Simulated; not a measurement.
# Pt4As12, r2SCAN: a self-consistent calculation at fixed positions

Program: an electronic-structure code (development build), plane waves with its own PAW datasets. The cell is a known structure type with other elements put in, at an estimated volume, with no exact symmetry. It was generated, and needn't be a real material.

## Input

Lengths are in Å, energies in eV and positions fractional. Keys for the starting density, mixing and convergence are left out.

```yaml
crystal:
  lattice:
    - [-4.08218871, 4.28594009, 4.48630053]
    - [4.18224219, -3.89454608, 4.19495999]
    - [4.07629203, 3.8886504, -4.09490651]
  atoms:
    - { symbol: Pt, position: [0.504208, 0.507229, 0.506606] }
    - { symbol: Pt, position: [0.98787, 0.004139, 0.500528] }
    - { symbol: Pt, position: [0.512125, 0.01402, 0.99014] }
    - { symbol: Pt, position: [0.992495, 0.484171, 0.99154] }
    - { symbol: As, position: [0.492922, 0.149712, 0.369136] }
    - { symbol: As, position: [0.815876, 0.142535, 0.655358] }
    - { symbol: As, position: [0.504756, 0.843313, 0.64682] }
    - { symbol: As, position: [0.199276, 0.853045, 0.364708] }
    - { symbol: As, position: [0.3519, 0.483376, 0.125705] }
    - { symbol: As, position: [0.653007, 0.789699, 0.130735] }
    - { symbol: As, position: [0.646772, 0.502251, 0.855393] }
    - { symbol: As, position: [0.355019, 0.21556, 0.859523] }
    - { symbol: As, position: [0.142285, 0.345831, 0.492439] }
    - { symbol: As, position: [0.154083, 0.649912, 0.800466] }
    - { symbol: As, position: [0.861, 0.667793, 0.504053] }
    - { symbol: As, position: [0.854997, 0.328178, 0.199811] }
kpoints:
  mp_grid: { grid: [3, 3, 3], shift: [0.0, 0.0, 0.5] }
magnetization:
  spin_polarized: false
scf:
  occupations: { method: cold, width: 0.0802 }
  lower_state_search: "off"
hamiltonian:
  pseudopotentials: { kind: paw }
  xc: r2scan
basis:
  ecutwfc: 500
```

## Result

- Free energy: -108522.6847 eV per cell, -6782.6678 eV per atom (its zero depends on the PAW datasets)
- Energy extrapolated to zero smearing: -108522.6846 eV per cell
- Valence electrons: 252
- k-points at the start of the run: 14
- Spin: not polarised

Electrons near each atom are the smooth valence density's integral over a sphere (radii in Å: Pt 1.40, As 1.40). The spheres may overlap, only waves up to 11 Å⁻¹ are summed, and the values aren't ionic charges.

| Atom | Electrons |
|---|---|
| Pt 1 | 17.59 |
| Pt 2 | 17.70 |
| Pt 3 | 17.56 |
| Pt 4 | 17.42 |
| As 5 | 14.26 |
| As 6 | 14.60 |
| As 7 | 14.58 |
| As 8 | 14.27 |
| As 9 | 14.48 |
| As 10 | 14.44 |
| As 11 | 14.57 |
| As 12 | 14.62 |
| As 13 | 14.43 |
| As 14 | 14.25 |
| As 15 | 14.32 |
| As 16 | 14.43 |

Long-wave Fourier components of the smooth valence density, as its integral over the cell times exp(-iG·r), in electrons:

| h k l | d, Å | Re | Im |
|---|---|---|---|
| 1 0 0 | 6.227 | -16.4 | 2.64 |
| 0 1 0 | 6.045 | -17.1 | -3.75 |
| 1 0 -1 | 5.903 | -20.8 | 4.21 |
| 1 -1 0 | 5.809 | -11.7 | 5.54 |
| 0 0 1 | 5.791 | -16.5 | 5.60 |
| 0 1 -1 | 5.675 | -19.4 | -2.94 |
| 1 1 -1 | 4.325 | -35.0 | 0.89 |
| 1 -1 -1 | 4.128 | -31.5 | 1.89 |
| 1 -1 1 | 4.074 | -34.6 | 0.69 |
| 1 1 0 | 3.611 | -13.9 | 1.80 |
| 2 0 -1 | 3.554 | -19.2 | -4.43 |
| 1 0 1 | 3.481 | -18.3 | -0.59 |
| 0 1 1 | 3.465 | -22.4 | -5.62 |
| 2 -1 0 | 3.461 | -21.0 | 6.55 |

This state isn't known to be the ground state.
